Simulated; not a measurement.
# ReP6MgSr2, a composed functional: a self-consistent calculation at fixed positions

Program: an electronic-structure code (development build), plane waves with its own PAW datasets. The cell is a known structure type with other elements put in, at an estimated volume. It was generated, and needn't be a real material.

## Input

Lengths are in Å, energies in eV and positions fractional. Keys for the starting density, mixing and convergence are left out.

```yaml
crystal:
  lattice:
    - [0.0, 6.413902, 0.0]
    - [6.413902, 0.0, 0.0]
    - [3.206951, 3.206951, -4.561159]
  atoms:
    - { symbol: Re, position: [0.0, 0.0, 0.0] }
    - { symbol: P, position: [0.2466, 0.2466, 0.0] }
    - { symbol: P, position: [0.2466, 0.7534, 0.0] }
    - { symbol: P, position: [0.7534, 0.7534, 0.0] }
    - { symbol: P, position: [0.7534, 0.2466, 0.0] }
    - { symbol: Mg, position: [0.5, 0.5, 0.0] }
    - { symbol: P, position: [0.2471, 0.2471, 0.5058] }
    - { symbol: P, position: [0.7529, 0.7529, 0.4942] }
    - { symbol: Sr, position: [0.75, 0.25, 0.5] }
    - { symbol: Sr, position: [0.25, 0.75, 0.5] }
kpoints:
  mp_grid: { grid: [2, 2, 3], shift: [0, 0, 0] }
magnetization:
  spin_polarized: false
scf:
  occupations: { method: fermi_dirac }
hamiltonian:
  pseudopotentials: { kind: paw }
  xc: { exchange: pbe, correlation: pbe, exx: { coeff: 0.203 } }
basis:
  ecutwfc: 420
```

## Result

The hybrid ran on the mesh above. Its free energy and density were then corrected to a 4×4×4 mesh, by adding the change that a PBE run showed between the two meshes.

- Free energy: -24419.3824 eV per cell, -2441.9382 eV per atom (its zero depends on the PAW datasets)
- Valence electrons: 75
- k-points at the start of the run: 6
- Spin: not polarised

Electrons near each atom are the smooth valence density's integral over a sphere (radii in Å: Re 1.40, P 1.39, Mg 1.40, Sr 1.40). The spheres may overlap, only waves up to 11 Å⁻¹ are summed, and the values aren't ionic charges.

| Atom | Electrons |
|---|---|
| Re 1 | 14.59 |
| P 2 | 4.68 |
| P 3 | 4.68 |
| P 4 | 4.68 |
| P 5 | 4.68 |
| Mg 6 | 10.02 |
| P 7 | 4.67 |
| P 8 | 4.67 |
| Sr 9 | 8.05 |
| Sr 10 | 8.05 |

Long-wave Fourier components of the smooth valence density, as its integral over the cell times exp(-iG·r), in electrons:

| h k l | d, Å | Re | Im |
|---|---|---|---|
| 0 1 0 | 5.247 | 3.80 | 0.00 |
| 0 1 1 | 5.247 | 3.80 | 0.00 |
| 1 0 0 | 5.247 | 3.80 | 0.00 |
| 1 0 1 | 5.247 | 3.80 | 0.00 |
| 0 0 1 | 4.561 | 12.7 | 0.00 |
| 1 1 1 | 4.535 | 12.7 | 0.00 |
| 1 -1 0 | 4.535 | 12.7 | 0.00 |
| 1 1 0 | 3.216 | 22.0 | 0.00 |
| 1 1 2 | 3.216 | 22.0 | 0.00 |
| 1 -1 1 | 3.216 | 22.0 | 0.00 |
| 1 -1 -1 | 3.216 | 22.0 | 0.00 |
| 0 2 1 | 3.207 | 22.0 | 0.00 |
| 2 0 1 | 3.207 | 22.0 | 0.00 |
| 0 1 2 | 2.748 | 0.67 | 0.00 |

This state isn't known to be the ground state.
